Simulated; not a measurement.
# Pr4Sn2S9, PBE: a self-consistent calculation at fixed positions

Program: an electronic-structure code (development build), plane waves with its own PAW datasets. The cell is a crystal's, with a point defect. It was generated, and needn't be a real material.

## Input

Lengths are in Å, energies in eV and positions fractional. Keys for the starting density, mixing and convergence are left out.

```yaml
crystal:
  lattice:
    - [7.859232, 0.217178, 0.130861]
    - [0.31147, 10.906211, 0.406629]
    - [0.066041, 0.143086, 3.925837]
  atoms:
    - { symbol: Pr, position: [0.430462, 0.16449, 0.503227] }
    - { symbol: Pr, position: [0.561506, 0.815115, 0.550378] }
    - { symbol: Pr, position: [0.979884, 0.361556, 0.494507] }
    - { symbol: Pr, position: [0.108978, 0.666026, 0.531117] }
    - { symbol: Sn, position: [0.011734, 0.007441, 0.979569] }
    - { symbol: Sn, position: [0.485473, 0.506611, 0.019143] }
    - { symbol: S, position: [0.819638, 0.055842, 0.49757] }
    - { symbol: S, position: [0.165087, 0.913115, 0.542631] }
    - { symbol: S, position: [0.342501, 0.42809, 0.457886] }
    - { symbol: S, position: [0.735543, 0.5847, 0.507891] }
    - { symbol: S, position: [0.144288, 0.177224, 0.981275] }
    - { symbol: S, position: [0.845083, 0.786619, 0.963858] }
    - { symbol: S, position: [0.338926, 0.701704, 0.062961] }
    - { symbol: S, position: [0.547534, 0.004518, 0.007604] }
    - { symbol: S, position: [0.976904, 0.503327, 0.95775] }
kpoints:
  mp_grid: { grid: [3, 2, 5], shift: [0.5, 0.0, 0.5] }
magnetization:
  spin_polarized: false
scf:
  occupations: { method: fermi_dirac }
  lower_state_search: "off"
hamiltonian:
  pseudopotentials: { kind: paw }
  xc: pbe
basis:
  ecutwfc: 420
```

## Result

- Free energy: -47918.0967 eV per cell, -3194.5398 eV per atom (its zero depends on the PAW datasets)
- Energy extrapolated to zero smearing: -47917.1930 eV per cell
- Valence electrons: 134
- k-points at the start of the run: 16
- Spin: not polarised

Electrons near each atom are the smooth valence density's integral over a sphere (radii in Å: Pr 1.40, Sn 1.40, S 1.32). The spheres may overlap, only waves up to 11 Å⁻¹ are summed, and the values aren't ionic charges.

| Atom | Electrons |
|---|---|
| Pr 1 | 10.42 |
| Pr 2 | 10.41 |
| Pr 3 | 10.58 |
| Pr 4 | 10.55 |
| Sn 5 | 12.60 |
| Sn 6 | 12.49 |
| S 7 | 5.34 |
| S 8 | 5.47 |
| S 9 | 5.60 |
| S 10 | 5.27 |
| S 11 | 5.59 |
| S 12 | 5.28 |
| S 13 | 5.57 |
| S 14 | 5.41 |
| S 15 | 5.63 |

Long-wave Fourier components of the smooth valence density, as its integral over the cell times exp(-iG·r), in electrons:

| h k l | d, Å | Re | Im |
|---|---|---|---|
| 0 1 0 | 10.872 | -0.57 | 9.11 |
| 1 0 0 | 7.847 | 4.58 | -9.09 |
| 1 1 0 | 6.534 | -0.35 | -0.25 |
| 1 -1 0 | 6.205 | 9.47 | 6.69 |
| 0 2 0 | 5.436 | 14.9 | -6.43 |
| 1 2 0 | 4.587 | -2.12 | 8.44 |
| 1 -2 0 | 4.359 | 8.43 | 1.92 |
| 2 0 0 | 3.924 | 32.1 | -0.23 |
| 0 0 1 | 3.916 | -6.90 | 4.67 |
| 0 1 1 | 3.773 | -0.27 | 5.59 |
| 2 1 0 | 3.756 | 10.9 | -13.8 |
| 2 -1 0 | 3.628 | -12.2 | -0.13 |
| 0 3 0 | 3.624 | -2.81 | -10.3 |
| 0 1 -1 | 3.603 | 6.31 | -2.21 |

This state isn't known to be the ground state.
